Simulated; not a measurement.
# Si2CF4H4, a composed functional: a self-consistent calculation at fixed positions

Program: an electronic-structure code (development build), plane waves with its own PAW datasets. The system is an isolated atom, molecule or cluster in a periodic box.

## Input

Lengths are in Å, energies in eV and positions fractional. Keys for the starting density, mixing and convergence are left out.

```yaml
crystal:
  lattice:
    - [15.523874, 0.0, 0.0]
    - [0.0, 15.374177, 0.0]
    - [0.0, 0.0, 15.40225]
  atoms:
    - { symbol: Si, position: [0.548556414, 0.452517875, 0.459889864] }
    - { symbol: C, position: [0.473829169, 0.543916738, 0.458673755] }
    - { symbol: Si, position: [0.4214113, 0.559161875, 0.5676807] }
    - { symbol: F, position: [0.505170821, 0.363039721, 0.520644722] }
    - { symbol: F, position: [0.640461074, 0.487115885, 0.5145975] }
    - { symbol: F, position: [0.573588095, 0.413779004, 0.362378032] }
    - { symbol: H, position: [0.426948974, 0.526115538, 0.406025835] }
    - { symbol: H, position: [0.509602575, 0.60117417, 0.43741979] }
    - { symbol: H, position: [0.383199811, 0.636960279, 0.563546858] }
    - { symbol: H, position: [0.359538926, 0.490120004, 0.580927597] }
    - { symbol: F, position: [0.497752088, 0.555578083, 0.637621968] }
kpoints:
  mp_grid: { grid: [1, 1, 1], shift: [0.0, 0.0, 0.0] }
magnetization:
  spin_polarized: false
scf:
  occupations: { method: fixed }
  lower_state_search: "off"
hamiltonian:
  pseudopotentials: { kind: paw }
  xc: { exchange: rpbe, correlation: pbe }
basis:
  ecutwfc: 420
```

## Result

- Free energy: -4840.3931 eV per cell, -440.0357 eV per atom (its zero depends on the PAW datasets)
- Valence electrons: 44
- k-points at the start of the run: 1
- Spin: not polarised

Electrons near each atom are the smooth valence density's integral over a sphere (radii in Å: Si 1.40, C 1.06, F 0.96, H 0.66). The spheres may overlap, only waves up to 11 Å⁻¹ are summed, and the values aren't ionic charges.

| Atom | Electrons |
|---|---|
| Si 1 | 5.29 |
| C 2 | 4.45 |
| Si 3 | 5.28 |
| F 4 | 6.68 |
| F 5 | 6.70 |
| F 6 | 6.74 |
| H 7 | 0.82 |
| H 8 | 0.86 |
| H 9 | 0.84 |
| H 10 | 0.76 |
| F 11 | 6.79 |

Long-wave Fourier components of the smooth valence density, as its integral over the cell times exp(-iG·r), in electrons:

| h k l | d, Å | Re | Im |
|---|---|---|---|
| 1 0 0 | 15.524 | -38.5 | 5.65 |
| 0 0 1 | 15.402 | -37.1 | 1.20 |
| 0 1 0 | 15.374 | -38.1 | -4.43 |
| 1 0 1 | 10.934 | 35.3 | -6.01 |
| 1 0 -1 | 10.934 | 29.1 | -3.70 |
| 1 1 0 | 10.924 | 36.8 | -1.30 |
| 1 -1 0 | 10.924 | 29.3 | -9.53 |
| 0 1 1 | 10.881 | 27.8 | 2.93 |
| 0 1 -1 | 10.881 | 36.3 | 5.36 |
| 1 1 1 | 8.910 | -29.2 | 1.07 |
| 1 1 -1 | 8.910 | -31.8 | 0.55 |
| 1 -1 1 | 8.910 | -30.8 | 10.7 |
| 1 -1 -1 | 8.910 | -18.1 | 6.68 |
| 2 0 0 | 7.762 | 25.5 | -7.81 |

This state isn't known to be the ground state.
